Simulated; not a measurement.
# Ca3Ir3Sb2, a composed functional: a self-consistent calculation at fixed positions

Program: an electronic-structure code (development build), plane waves with its own PAW datasets. The cell is a known structure type with other elements put in, at an estimated volume. It was generated, and needn't be a real material.

## Input

Lengths are in Å, energies in eV and positions fractional. Keys for the starting density, mixing and convergence are left out.

```yaml
crystal:
  lattice:
    - [5.754068, 0.0, 0.0]
    - [-2.877034, 4.983174, 0.0]
    - [-2.877034, 1.661058, 6.65954]
  atoms:
    - { symbol: Ca, position: [0.5, 0.5, 0.5] }
    - { symbol: Ir, position: [0.5, 0.0, 0.0] }
    - { symbol: Ir, position: [0.0, 0.5, 0.0] }
    - { symbol: Ir, position: [0.5, 0.5, 0.0] }
    - { symbol: Sb, position: [0.2423, 0.7577, 0.7269] }
    - { symbol: Sb, position: [0.7577, 0.2423, 0.2731] }
    - { symbol: Ca, position: [0.0807, 0.9193, 0.2421] }
    - { symbol: Ca, position: [0.9193, 0.0807, 0.7579] }
kpoints:
  mp_grid: { grid: [2, 2, 2], shift: [0, 0, 0] }
magnetization:
  spin_polarized: false
scf:
  occupations: { method: fermi_dirac, width: 0.0824 }
hamiltonian:
  pseudopotentials: { kind: paw }
  xc: { exchange: pbe, correlation: pbe, exx: { coeff: 0.084 } }
basis:
  ecutwfc: 420
```

## Result

The hybrid ran on the mesh above. Its free energy and density were then corrected to a 4×4×3 mesh, by adding the change that a PBE run showed between the two meshes.

- Free energy: -54230.5403 eV per cell, -6778.8175 eV per atom (its zero depends on the PAW datasets)
- Valence electrons: 111
- k-points at the start of the run: 4
- Spin: not polarised

Electrons near each atom are the smooth valence density's integral over a sphere (radii in Å: Ca 1.40, Ir 1.40, Sb 1.40). The spheres may overlap, only waves up to 11 Å⁻¹ are summed, and the values aren't ionic charges.

| Atom | Electrons |
|---|---|
| Ca 1 | 8.30 |
| Ir 2 | 16.08 |
| Ir 3 | 16.08 |
| Ir 4 | 16.08 |
| Sb 5 | 13.59 |
| Sb 6 | 13.59 |
| Ca 7 | 8.43 |
| Ca 8 | 8.43 |

Long-wave Fourier components of the smooth valence density, as its integral over the cell times exp(-iG·r), in electrons:

| h k l | d, Å | Re | Im |
|---|---|---|---|
| 0 0 1 | 6.660 | 34.2 | 0.00 |
| 0 1 0 | 4.835 | -6.85 | 0.00 |
| 1 0 0 | 4.835 | -6.85 | 0.00 |
| 1 -1 -1 | 4.835 | -6.86 | 0.00 |
| 0 1 1 | 4.459 | -21.2 | 0.00 |
| 1 0 -1 | 4.459 | -21.2 | 0.00 |
| 1 -1 0 | 4.459 | -21.2 | 0.00 |
| 0 1 -1 | 3.528 | 8.88 | 0.00 |
| 1 -1 -2 | 3.528 | 8.87 | 0.00 |
| 1 0 1 | 3.528 | 8.88 | 0.00 |
| 0 0 2 | 3.330 | 8.19 | 0.00 |
| 0 1 2 | 3.117 | -20.8 | 0.00 |
| 1 0 -2 | 3.117 | -20.8 | 0.00 |
| 1 -1 1 | 3.117 | -20.8 | 0.00 |

This state isn't known to be the ground state.
